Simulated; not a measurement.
# O2SiC, r2SCAN: a self-consistent calculation at fixed positions

Program: an electronic-structure code (development build), plane waves with its own PAW datasets. The system is an isolated atom, molecule or cluster in a periodic box.

## Input

Lengths are in Å, energies in eV and positions fractional. Keys for the starting density, mixing and convergence are left out.

```yaml
crystal:
  lattice:
    - [10.527966, 0.0, 0.0]
    - [0.0, 10.327302, 0.0]
    - [0.0, 0.0, 9.931511]
  atoms:
    - { symbol: O, position: [0.381426377, 0.421269734, 0.399909109], spin: -2.89 }
    - { symbol: O, position: [0.460568414, 0.376011464, 0.488878723] }
    - { symbol: Si, position: [0.549961087, 0.510918326, 0.549155105] }
    - { symbol: C, position: [0.618573623, 0.623988536, 0.600090891], spin: -0.89 }
kpoints:
  mp_grid: { grid: [1, 1, 1], shift: [0.0, 0.0, 0.0] }
magnetization:
  spin_polarized: true
scf:
  occupations: { method: fermi_dirac }
  lower_state_search: "off"
hamiltonian:
  pseudopotentials: { kind: paw }
  xc: r2scan
basis:
  ecutwfc: 500
```

## Result

- Free energy: -2013.2584 eV per cell, -503.3146 eV per atom (its zero depends on the PAW datasets)
- Valence electrons: 20
- Spin: collinear
- Total spin moment of the cell: about -2.0 μB

Electrons near each atom are the smooth valence density's integral over a sphere (radii in Å: O 0.95, Si 1.40, C 1.06). The spheres may overlap, only waves up to 11 Å⁻¹ are summed, and the values aren't ionic charges. The spin moments are the program's own, from other spheres that don't overlap.

| Atom | Electrons | Spin moment, μB |
|---|---|---|
| O 1 | 5.72 | -0.43 |
| O 2 | 5.88 | -0.26 |
| Si 3 | 4.53 | 0.01 |
| C 4 | 3.70 | -0.45 |

Long-wave Fourier components of the smooth valence density, as its integral over the cell times exp(-iG·r), in electrons:

| h k l | d, Å | Re | Im |
|---|---|---|---|
| 1 0 0 | 10.528 | -16.1 | -1.66 |
| 0 1 0 | 10.327 | -15.5 | -3.76 |
| 0 0 1 | 9.931 | -16.9 | -0.52 |
| 1 1 0 | 7.372 | 7.65 | 5.16 |
| 1 -1 0 | 7.372 | 17.1 | -2.03 |
| 1 0 1 | 7.224 | 9.51 | 1.91 |
| 1 0 -1 | 7.224 | 17.9 | 1.19 |
| 0 1 1 | 7.159 | 9.46 | 4.46 |
| 0 1 -1 | 7.159 | 16.5 | 3.02 |
| 1 1 1 | 5.920 | -0.77 | -5.33 |
| 1 1 -1 | 5.920 | -12.6 | -4.55 |
| 1 -1 1 | 5.920 | -13.6 | 1.59 |
| 1 -1 -1 | 5.920 | -15.1 | 2.75 |
| 2 0 0 | 5.264 | 7.31 | 3.05 |

This state isn't known to be the ground state.
